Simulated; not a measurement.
# Te2Sm2, PBE: a self-consistent calculation at fixed positions

Program: an electronic-structure code (development build), plane waves with its own PAW datasets. The cell matches entry 1541234 of the Crystallography Open Database, at 0.976 times its volume per atom.

## Input

Lengths are in Å, energies in eV and positions fractional. Keys for the starting density, mixing and convergence are left out.

```yaml
crystal:
  lattice:
    - [3.26315171, 6.52630343, 3.26315171]
    - [3.26315171, 0.0, 3.26315171]
    - [-3.26315171, 0.0, 3.26315171]
  atoms:
    - { symbol: Te, position: [0.0, 0.5, 0.5] }
    - { symbol: Te, position: [0.5, 0.5, 0.0] }
    - { symbol: Sm, position: [0.0, 0.0, 0.0] }
    - { symbol: Sm, position: [0.5, 0.0, 0.5] }
kpoints:
  mp_grid: { grid: [3, 5, 4], shift: [0.0, 0.0, 0.5] }
magnetization:
  spin_polarized: true
scf:
  occupations: { method: fermi_dirac }
hamiltonian:
  pseudopotentials: { kind: paw }
  xc: pbe
basis:
  ecutwfc: 420
```

## Result

- Free energy: -30455.8185 eV per cell, -7613.9546 eV per atom (its zero depends on the PAW datasets)
- Energy extrapolated to zero smearing: -30455.5729 eV per cell
- Valence electrons: 64
- k-points at the start of the run: 16
- Spin: collinear
- Total spin moment of the cell: about 11.9 μB

Electrons near each atom are the smooth valence density's integral over a sphere (radii in Å: Te 1.40, Sm 1.40). The spheres may overlap, only waves up to 11 Å⁻¹ are summed, and the values aren't ionic charges. The spin moments are the program's own, from other spheres that don't overlap.

| Atom | Electrons | Spin moment, μB |
|---|---|---|
| Te 1 | 14.24 | -0.06 |
| Te 2 | 14.24 | -0.06 |
| Sm 3 | 13.72 | 5.78 |
| Sm 4 | 13.72 | 5.78 |

Long-wave Fourier components of the smooth valence density, as its integral over the cell times exp(-iG·r), in electrons:

| h k l | d, Å | Re | Im |
|---|---|---|---|
| 0 1 0 | 3.768 | -1.41 | 0.00 |
| 1 0 1 | 3.768 | -1.41 | 0.00 |
| 1 0 -1 | 3.768 | -1.41 | 0.00 |
| 2 1 0 | 3.768 | -1.41 | 0.00 |
| 2 0 0 | 3.263 | 39.1 | 0.00 |
| 1 1 1 | 3.263 | 39.1 | 0.00 |
| 1 1 -1 | 3.263 | 39.1 | 0.00 |
| 1 -1 1 | 2.307 | 27.4 | 0.00 |
| 1 -1 -1 | 2.307 | 27.4 | 0.00 |
| 3 1 1 | 2.307 | 27.4 | 0.00 |
| 3 1 -1 | 2.307 | 27.4 | 0.00 |
| 0 0 2 | 2.307 | 27.4 | 0.00 |
| 2 2 0 | 2.307 | 27.4 | 0.00 |
| 2 -1 0 | 1.968 | -1.33 | 0.00 |

This state isn't known to be the ground state. An open f shell has many self-consistent states, and a run often ends in a higher one.
